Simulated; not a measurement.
# Tl4Hg2Hf2Se8, r2SCAN: a self-consistent calculation at fixed positions

Program: an electronic-structure code (development build), plane waves with its own PAW datasets. The cell is a known structure type with other elements put in, at an estimated volume. It was generated, and needn't be a real material.

## Input

Lengths are in Å, energies in eV and positions fractional. Keys for the starting density, mixing and convergence are left out.

```yaml
crystal:
  lattice:
    - [0.0, 8.322162, 0.0]
    - [7.825645, -4.161081, 0.0]
    - [2.239997, 0.0, -6.40898]
  atoms:
    - { symbol: Tl, position: [0.62371, 0.49846, 0.76947] }
    - { symbol: Tl, position: [0.12525, 0.50154, 0.73053] }
    - { symbol: Tl, position: [0.37629, 0.50154, 0.23053] }
    - { symbol: Tl, position: [0.87475, 0.49846, 0.26947] }
    - { symbol: Hg, position: [0.62321, 0.0, 0.75] }
    - { symbol: Hg, position: [0.37679, 0.0, 0.25] }
    - { symbol: Hf, position: [0.12089, 0.0, 0.75] }
    - { symbol: Hf, position: [0.87911, 0.0, 0.25] }
    - { symbol: Se, position: [0.1977, 0.1916, 0.9972] }
    - { symbol: Se, position: [0.0061, 0.8084, 0.5028] }
    - { symbol: Se, position: [0.8023, 0.8084, 0.0028] }
    - { symbol: Se, position: [0.9939, 0.1916, 0.4972] }
    - { symbol: Se, position: [0.4434, 0.2138, 0.5362] }
    - { symbol: Se, position: [0.2296, 0.7862, 0.9638] }
    - { symbol: Se, position: [0.5566, 0.7862, 0.4638] }
    - { symbol: Se, position: [0.7704, 0.2138, 0.0362] }
kpoints:
  mp_grid: { grid: [3, 3, 3], shift: [0.0, 0.5, 0.0] }
magnetization:
  spin_polarized: false
scf:
  occupations: { method: fermi_dirac }
  lower_state_search: "off"
hamiltonian:
  pseudopotentials: { kind: paw }
  xc: r2scan
basis:
  ecutwfc: 500
```

## Result

- Free energy: -148792.7942 eV per cell, -9299.5496 eV per atom (its zero depends on the PAW datasets)
- Energy extrapolated to zero smearing: -148792.7577 eV per cell
- Valence electrons: 272
- k-points at the start of the run: 10
- Spin: not polarised

Electrons near each atom are the smooth valence density's integral over a sphere (radii in Å: Tl 1.40, Hg 1.40, Hf 1.40, Se 1.40). The spheres may overlap, only waves up to 11 Å⁻¹ are summed, and the values aren't ionic charges.

| Atom | Electrons |
|---|---|
| Tl 1 | 11.19 |
| Tl 2 | 11.19 |
| Tl 3 | 11.19 |
| Tl 4 | 11.19 |
| Hg 5 | 18.39 |
| Hg 6 | 18.39 |
| Hf 7 | 24.06 |
| Hf 8 | 24.06 |
| Se 9 | 15.21 |
| Se 10 | 15.21 |
| Se 11 | 15.21 |
| Se 12 | 15.21 |
| Se 13 | 15.09 |
| Se 14 | 15.09 |
| Se 15 | 15.09 |
| Se 16 | 15.09 |

Long-wave Fourier components of the smooth valence density, as its integral over the cell times exp(-iG·r), in electrons:

| h k l | d, Å | Re | Im |
|---|---|---|---|
| 0 1 0 | 7.387 | 73.4 | 0.00 |
| 1 0 0 | 7.251 | 23.5 | 0.00 |
| 1 -1 0 | 7.251 | 23.5 | 0.00 |
| 1 0 1 | 5.242 | 22.6 | 0.00 |
| 1 -1 -1 | 5.242 | -22.6 | 0.00 |
| 1 0 -1 | 4.457 | -9.15 | 0.00 |
| 1 -1 1 | 4.457 | 9.15 | 0.00 |
| 1 1 0 | 4.238 | 10.0 | 0.00 |
| 1 -2 0 | 4.238 | 10.0 | 0.00 |
| 2 -1 0 | 4.161 | -6.68 | 0.00 |
| 1 1 1 | 4.113 | 14.0 | 0.00 |
| 1 -2 -1 | 4.113 | -14.0 | 0.00 |
| 0 2 0 | 3.694 | 20.4 | 0.00 |
| 2 0 0 | 3.626 | 2.75 | 0.00 |

This state isn't known to be the ground state.
